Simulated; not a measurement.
# O6OsBa2Ni, PBE: a self-consistent calculation at fixed positions

Program: an electronic-structure code (development build), plane waves with its own PAW datasets. The cell is a known structure type with other elements put in, at an estimated volume. It was generated, and needn't be a real material.

## Input

Lengths are in Å, energies in eV and positions fractional. Keys for the starting density, mixing and convergence are left out.

```yaml
crystal:
  lattice:
    - [0.0, 4.006221, 4.006221]
    - [4.006221, 0.0, 4.006221]
    - [4.006221, 4.006221, 0.0]
  atoms:
    - { symbol: O, position: [0.77, 0.23, 0.23] }
    - { symbol: O, position: [0.23, 0.77, 0.23] }
    - { symbol: O, position: [0.23, 0.77, 0.77] }
    - { symbol: O, position: [0.77, 0.23, 0.77] }
    - { symbol: O, position: [0.23, 0.23, 0.77] }
    - { symbol: O, position: [0.77, 0.77, 0.23] }
    - { symbol: Os, position: [0.0, 0.0, 0.0] }
    - { symbol: Ba, position: [0.25, 0.25, 0.25] }
    - { symbol: Ba, position: [0.75, 0.75, 0.75] }
    - { symbol: Ni, position: [0.5, 0.5, 0.5] }
kpoints:
  mp_grid: { grid: [4, 4, 4], shift: [0.0, 0.0, 0.0] }
magnetization:
  spin_polarized: false
scf:
  occupations: { method: tetrahedron }
  lower_state_search: "off"
hamiltonian:
  pseudopotentials: { kind: paw }
  xc: pbe
basis:
  ecutwfc: 420
```

## Result

- Free energy: -32529.2847 eV per cell, -3252.9285 eV per atom (its zero depends on the PAW datasets)
- Valence electrons: 90
- k-points at the start of the run: 8
- Spin: not polarised

Electrons near each atom are the smooth valence density's integral over a sphere (radii in Å: O 0.95, Os 1.40, Ba 1.40, Ni 1.38). The spheres may overlap, only waves up to 11 Å⁻¹ are summed, and the values aren't ionic charges.

| Atom | Electrons |
|---|---|
| O 1 | 5.77 |
| O 2 | 5.77 |
| O 3 | 5.77 |
| O 4 | 5.77 |
| O 5 | 5.77 |
| O 6 | 5.77 |
| Os 7 | 16.70 |
| Ba 8 | 7.40 |
| Ba 9 | 7.40 |
| Ni 10 | 17.39 |

Long-wave Fourier components of the smooth valence density, as its integral over the cell times exp(-iG·r), in electrons:

| h k l | d, Å | Re | Im |
|---|---|---|---|
| 0 0 1 | 4.626 | 0.35 | 0.00 |
| 0 1 0 | 4.626 | 0.35 | 0.00 |
| 1 0 0 | 4.626 | 0.35 | 0.00 |
| 1 1 1 | 4.626 | 0.35 | 0.00 |
| 0 1 1 | 4.006 | 26.3 | 0.00 |
| 1 0 1 | 4.006 | 26.3 | 0.00 |
| 1 1 0 | 4.006 | 26.3 | 0.00 |
| 0 1 -1 | 2.833 | 19.5 | 0.00 |
| 1 0 -1 | 2.833 | 19.5 | 0.00 |
| 1 1 2 | 2.833 | 19.5 | 0.00 |
| 1 2 1 | 2.833 | 19.5 | 0.00 |
| 1 -1 0 | 2.833 | 19.5 | 0.00 |
| 2 1 1 | 2.833 | 19.5 | 0.00 |
| 0 1 2 | 2.416 | -6.11 | 0.00 |

This state isn't known to be the ground state.
